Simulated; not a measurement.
# EuCe7O16, PBE +U: a self-consistent calculation at fixed positions

Program: an electronic-structure code (development build), plane waves with its own PAW datasets. The cell is a crystal's, with a point defect. It was generated, and needn't be a real material.

## Input

Lengths are in Å, energies in eV and positions fractional. Keys for the starting density, mixing and convergence are left out.

```yaml
crystal:
  lattice:
    - [0.0, 5.48830016, 5.48830016]
    - [5.48830016, 0.0, 5.48830016]
    - [5.48830016, 5.48830016, 0.0]
  atoms:
    - { symbol: Eu, position: [0.0, 0.0, 0.0], spin: 6.0 }
    - { symbol: Ce, position: [0.0, 0.0, 0.5] }
    - { symbol: Ce, position: [0.0, 0.5, 0.0] }
    - { symbol: Ce, position: [0.0, 0.5, 0.5] }
    - { symbol: Ce, position: [0.5, 0.0, 0.0] }
    - { symbol: Ce, position: [0.5, 0.0, 0.5] }
    - { symbol: Ce, position: [0.5, 0.5, 0.0] }
    - { symbol: Ce, position: [0.5, 0.5, 0.5] }
    - { symbol: O, position: [0.13010643, 0.13010643, 0.13010643] }
    - { symbol: O, position: [0.13010643, 0.13010643, 0.609680711] }
    - { symbol: O, position: [0.13010643, 0.609680711, 0.13010643] }
    - { symbol: O, position: [0.125, 0.625, 0.625] }
    - { symbol: O, position: [0.609680711, 0.13010643, 0.13010643] }
    - { symbol: O, position: [0.625, 0.125, 0.625] }
    - { symbol: O, position: [0.625, 0.625, 0.125] }
    - { symbol: O, position: [0.625, 0.625, 0.625] }
    - { symbol: O, position: [0.375, 0.375, 0.375] }
    - { symbol: O, position: [0.375, 0.375, 0.875] }
    - { symbol: O, position: [0.375, 0.875, 0.375] }
    - { symbol: O, position: [0.390319289, 0.86989357, 0.86989357] }
    - { symbol: O, position: [0.875, 0.375, 0.375] }
    - { symbol: O, position: [0.86989357, 0.390319289, 0.86989357] }
    - { symbol: O, position: [0.86989357, 0.86989357, 0.390319289] }
    - { symbol: O, position: [0.86989357, 0.86989357, 0.86989357] }
kpoints:
  mp_grid: { grid: [3, 3, 3], shift: [0.0, 0.0, 0.0] }
magnetization:
  spin_polarized: true
scf:
  occupations: { method: fermi_dirac, width: 0.0151 }
hamiltonian:
  pseudopotentials: { kind: paw }
  xc: pbe
  hubbard:
    projectors: all-electron-ortho-atomic
    sites: [{ species: Eu, l: f, u_eff: 2.71 }]
basis:
  ecutwfc: 420
total_charge: -1
```

## Result

- Free energy: -63902.7181 eV per cell, -2662.6133 eV per atom (its zero depends on the PAW datasets)
- Energy extrapolated to zero smearing: -63902.7181 eV per cell
- Valence electrons: 198
- k-points at the start of the run: 4
- Spin: collinear
- Total spin moment of the cell: about 6.0 μB

Electrons near each atom are the smooth valence density's integral over a sphere (radii in Å: Eu 1.40, Ce 1.40, O 0.95). The spheres may overlap, only waves up to 11 Å⁻¹ are summed, and the values aren't ionic charges. The spin moments are the program's own, from other spheres that don't overlap.

| Atom | Electrons | Spin moment, μB |
|---|---|---|
| Eu 1 | 14.67 | 6.04 |
| Ce 2 | 9.45 | 0.00 |
| Ce 3 | 9.45 | 0.00 |
| Ce 4 | 9.45 | 0.00 |
| Ce 5 | 9.45 | 0.00 |
| Ce 6 | 9.45 | 0.00 |
| Ce 7 | 9.45 | 0.00 |
| Ce 8 | 9.42 | 0.00 |
| O 9 | 5.68 | -0.03 |
| O 10 | 5.68 | -0.03 |
| O 11 | 5.68 | -0.03 |
| O 12 | 5.68 | 0.00 |
| O 13 | 5.68 | -0.03 |
| O 14 | 5.68 | 0.00 |
| O 15 | 5.68 | 0.00 |
| O 16 | 5.68 | 0.00 |
| O 17 | 5.68 | 0.00 |
| O 18 | 5.68 | 0.00 |
| O 19 | 5.68 | 0.00 |
| O 20 | 5.68 | -0.03 |
| O 21 | 5.68 | 0.00 |
| O 22 | 5.68 | -0.03 |
| O 23 | 5.68 | -0.03 |
| O 24 | 5.68 | -0.03 |

Eigenvalues of the Hubbard occupation matrices (spin up; spin down):

- Eu 1 4f: 0.20 1.00 1.00 1.00 1.00 1.00 1.00; 0.01 0.01 0.01 0.01 0.01 0.01 0.03

Long-wave Fourier components of the smooth valence density, as its integral over the cell times exp(-iG·r), in electrons:

| h k l | d, Å | Re | Im |
|---|---|---|---|
| 1 1 1 | 6.337 | 3.58 | 0.00 |
| 0 0 1 | 6.337 | 3.58 | 0.00 |
| 0 1 0 | 6.337 | 3.58 | 0.00 |
| 1 0 0 | 6.337 | 3.58 | 0.00 |
| 0 1 1 | 5.488 | 2.22 | 0.00 |
| 1 0 1 | 5.488 | 2.22 | 0.00 |
| 1 1 0 | 5.488 | 2.22 | 0.00 |
| 1 2 1 | 3.881 | 5.33 | 0.00 |
| 2 1 1 | 3.881 | 5.33 | 0.00 |
| 0 1 -1 | 3.881 | 5.33 | 0.00 |
| 1 0 -1 | 3.881 | 5.33 | 0.00 |
| 1 1 2 | 3.881 | 5.33 | 0.00 |
| 1 -1 0 | 3.881 | 5.33 | 0.00 |
| 0 2 1 | 3.310 | 4.78 | 0.00 |

This state isn't known to be the ground state. An open f shell has many self-consistent states, and a run often ends in a higher one.
